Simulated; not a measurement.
# Se4VRh2, a composed functional: a self-consistent calculation at fixed positions

Program: an electronic-structure code (development build), plane waves with its own PAW datasets. The cell is a slab in vacuum. It was generated, and needn't be a real material.

## Input

Lengths are in Å, energies in eV and positions fractional. Keys for the starting density, mixing and convergence are left out.

```yaml
crystal:
  lattice:
    - [6.790767, 0.0, 0.0]
    - [-0.827553, 3.145711, 0.0]
    - [0.0, 0.0, 18.740377]
  atoms:
    - { symbol: Se, position: [0.209471, 0.5687, 0.043227] }
    - { symbol: Se, position: [0.647339, 0.304704, 0.061345] }
    - { symbol: V, position: [0.94618, 0.921695, 0.049816] }
    - { symbol: Se, position: [0.988642, 0.034339, 0.192834] }
    - { symbol: Se, position: [0.563428, 0.81045, 0.204515] }
    - { symbol: Rh, position: [0.192678, 0.607381, 0.266708] }
    - { symbol: Rh, position: [0.314467, 0.191896, 0.149258] }
kpoints:
  mp_grid: { grid: [3, 6, 1], shift: [0.5, 0.0, 0.0] }
magnetization:
  spin_polarized: false
scf:
  occupations: { method: fermi_dirac, width: 0.0179 }
  lower_state_search: "off"
hamiltonian:
  pseudopotentials: { kind: paw }
  xc: { exchange: r2scan, correlation: pbe }
basis:
  ecutwfc: 500
```

## Result

- Free energy: -37655.3634 eV per cell, -5379.3376 eV per atom (its zero depends on the PAW datasets)
- Energy extrapolated to zero smearing: -37655.3596 eV per cell
- Valence electrons: 111
- k-points at the start of the run: 10
- Spin: not polarised

Electrons near each atom are the smooth valence density's integral over a sphere (radii in Å: Se 1.40, V 1.40, Rh 1.40). The spheres may overlap, only waves up to 11 Å⁻¹ are summed, and the values aren't ionic charges.

| Atom | Electrons |
|---|---|
| Se 1 | 15.27 |
| Se 2 | 15.02 |
| V 3 | 12.14 |
| Se 4 | 15.26 |
| Se 5 | 14.98 |
| Rh 6 | 16.05 |
| Rh 7 | 16.44 |

Long-wave Fourier components of the smooth valence density, as its integral over the cell times exp(-iG·r), in electrons:

| h k l | d, Å | Re | Im |
|---|---|---|---|
| 0 0 1 | 18.740 | 60.2 | -74.3 |
| 0 0 2 | 9.370 | -11.0 | -56.0 |
| 1 0 0 | 6.567 | 6.19 | -20.3 |
| 0 0 3 | 6.247 | -10.7 | -7.17 |
| 1 0 1 | 6.198 | -14.2 | -6.22 |
| 1 0 -1 | 6.198 | 20.0 | -1.75 |
| 1 0 2 | 5.378 | -1.01 | 13.6 |
| 1 0 -2 | 5.378 | 5.82 | 9.23 |
| 0 0 4 | 4.685 | 18.7 | -7.58 |
| 1 0 3 | 4.526 | 16.5 | 2.24 |
| 1 0 -3 | 4.526 | 1.35 | -0.71 |
| 1 0 4 | 3.814 | 8.13 | -10.4 |
| 1 0 -4 | 3.814 | 9.99 | 3.12 |
| 0 0 5 | 3.748 | 15.9 | -30.6 |

This state isn't known to be the ground state.
